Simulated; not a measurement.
# Ru3B2Ce, r2SCAN: a self-consistent calculation at fixed positions

Program: an electronic-structure code (development build), plane waves with its own PAW datasets. The cell is strained, with displaced atoms. It was generated, and needn't be a real material.

## Input

Lengths are in Å, energies in eV and positions fractional. Keys for the starting density, mixing and convergence are left out.

```yaml
crystal:
  lattice:
    - [5.44890668, 0.13760447, 0.08637579]
    - [-2.60528443, 4.9138209, -0.05130967]
    - [0.04674326, -0.00507514, 3.05069378]
  atoms:
    - { symbol: Ru, position: [0.50535557, 0.00162221, 0.49665254], spin: 2.0 }
    - { symbol: Ru, position: [0.49793943, 0.50110242, 0.49370801], spin: -2.0 }
    - { symbol: Ru, position: [0.9984702, 0.50195326, 0.50206753], spin: 2.0 }
    - { symbol: B, position: [0.32604094, 0.66031732, 0.99874237] }
    - { symbol: B, position: [0.65895605, 0.33516243, 0.99165137] }
    - { symbol: Ce, position: [0.99933745, 0.00128303, 0.00284389], spin: -1.0 }
kpoints:
  mp_grid: { grid: [4, 4, 6], shift: [0.0, 0.0, 0.0] }
magnetization:
  spin_polarized: true
scf:
  occupations: { method: cold, width: 0.0199 }
hamiltonian:
  pseudopotentials: { kind: paw }
  xc: r2scan
basis:
  ecutwfc: 500
```

## Result

- Free energy: -24577.8299 eV per cell, -4096.3050 eV per atom (its zero depends on the PAW datasets)
- Energy extrapolated to zero smearing: -24577.8298 eV per cell
- Valence electrons: 66
- k-points at the start of the run: 52
- Spin: collinear
- Total spin moment of the cell: about -0.1 μB

Electrons near each atom are the smooth valence density's integral over a sphere (radii in Å: Ru 1.40, B 1.15, Ce 1.40). The spheres may overlap, only waves up to 11 Å⁻¹ are summed, and the values aren't ionic charges. The spin moments are the program's own, from other spheres that don't overlap.

| Atom | Electrons | Spin moment, μB |
|---|---|---|
| Ru 1 | 15.37 | 0.01 |
| Ru 2 | 15.54 | 0.00 |
| Ru 3 | 15.43 | 0.00 |
| B 4 | 3.06 | 0.00 |
| B 5 | 3.06 | 0.00 |
| Ce 6 | 9.40 | -0.04 |

Long-wave Fourier components of the smooth valence density, as its integral over the cell times exp(-iG·r), in electrons:

| h k l | d, Å | Re | Im |
|---|---|---|---|
| 0 1 0 | 4.978 | -7.36 | 0.02 |
| 1 0 0 | 4.877 | -7.24 | 0.33 |
| 1 -1 0 | 4.679 | -7.12 | 0.30 |
| 0 0 1 | 3.050 | -21.9 | -0.46 |
| 1 1 0 | 2.897 | -2.74 | 0.65 |
| 1 -2 0 | 2.773 | -2.88 | 0.31 |
| 2 -1 0 | 2.721 | -2.94 | -0.81 |
| 1 0 1 | 2.616 | 10.7 | 0.23 |
| 0 1 -1 | 2.606 | 10.6 | -0.07 |
| 0 1 1 | 2.595 | 10.6 | -0.17 |
| 1 -1 1 | 2.590 | 10.7 | -0.53 |
| 1 0 -1 | 2.556 | 10.4 | -0.80 |
| 1 -1 -1 | 2.522 | 10.2 | 0.18 |
| 0 2 0 | 2.489 | 25.8 | -0.54 |

This state isn't known to be the ground state. An open f shell has many self-consistent states, and a run often ends in a higher one.
